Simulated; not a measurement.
# Sn2As4Zn2, r2SCAN: a self-consistent calculation at fixed positions

Program: an electronic-structure code (development build), plane waves with its own PAW datasets. The cell matches entry 2310651 of the Crystallography Open Database, at 1.032 times its volume per atom.

## Input

Lengths are in Å, energies in eV and positions fractional. Keys for the starting density, mixing and convergence are left out.

```yaml
crystal:
  lattice:
    - [0.0, 5.911859, 0.0]
    - [5.911859, 0.0, 0.0]
    - [2.95593, 2.95593, -5.911859]
  atoms:
    - { symbol: Sn, position: [0.5, 0.5, 0.0] }
    - { symbol: Sn, position: [0.25, 0.75, 0.5] }
    - { symbol: As, position: [0.375, 0.362, 0.75] }
    - { symbol: As, position: [0.638, 0.125, 0.25] }
    - { symbol: As, position: [0.875, 0.888, 0.75] }
    - { symbol: As, position: [0.112, 0.625, 0.25] }
    - { symbol: Zn, position: [0.0, 0.0, 0.0] }
    - { symbol: Zn, position: [0.75, 0.25, 0.5] }
kpoints:
  mp_grid: { grid: [4, 4, 3], shift: [0.5, 0.5, 0.0] }
magnetization:
  spin_polarized: false
scf:
  occupations: { method: fermi_dirac }
  lower_state_search: "off"
hamiltonian:
  pseudopotentials: { kind: paw }
  xc: r2scan
basis:
  ecutwfc: 500
```

## Result

- Free energy: -38188.9562 eV per cell, -4773.6195 eV per atom (its zero depends on the PAW datasets)
- Energy extrapolated to zero smearing: -38188.9558 eV per cell
- Valence electrons: 112
- k-points at the start of the run: 16
- Spin: not polarised

Electrons near each atom are the smooth valence density's integral over a sphere (radii in Å: Sn 1.40, As 1.40, Zn 1.40). The spheres may overlap, only waves up to 11 Å⁻¹ are summed, and the values aren't ionic charges.

| Atom | Electrons |
|---|---|
| Sn 1 | 12.37 |
| Sn 2 | 12.37 |
| As 3 | 14.21 |
| As 4 | 14.21 |
| As 5 | 14.21 |
| As 6 | 14.21 |
| Zn 7 | 11.31 |
| Zn 8 | 11.31 |

Long-wave Fourier components of the smooth valence density, as its integral over the cell times exp(-iG·r), in electrons:

| h k l | d, Å | Re | Im |
|---|---|---|---|
| 0 1 1 | 5.288 | 0.66 | 0.66 |
| 1 0 1 | 5.288 | 0.66 | -0.66 |
| 0 1 0 | 5.288 | 0.66 | -0.66 |
| 1 0 0 | 5.288 | 0.66 | 0.66 |
| 1 1 2 | 3.413 | 36.0 | -43.6 |
| 1 -1 1 | 3.413 | 36.0 | 43.6 |
| 1 -1 -1 | 3.413 | 36.0 | -43.6 |
| 1 1 0 | 3.413 | 36.0 | 43.6 |
| 0 1 2 | 3.279 | -1.06 | 1.06 |
| 1 0 2 | 3.279 | -1.06 | -1.06 |
| 0 1 -1 | 3.279 | -1.06 | -1.06 |
| 1 0 -1 | 3.279 | -1.06 | 1.06 |
| 0 0 2 | 2.956 | -7.09 | 0.00 |
| 0 2 1 | 2.956 | -6.85 | 0.00 |

This state isn't known to be the ground state.
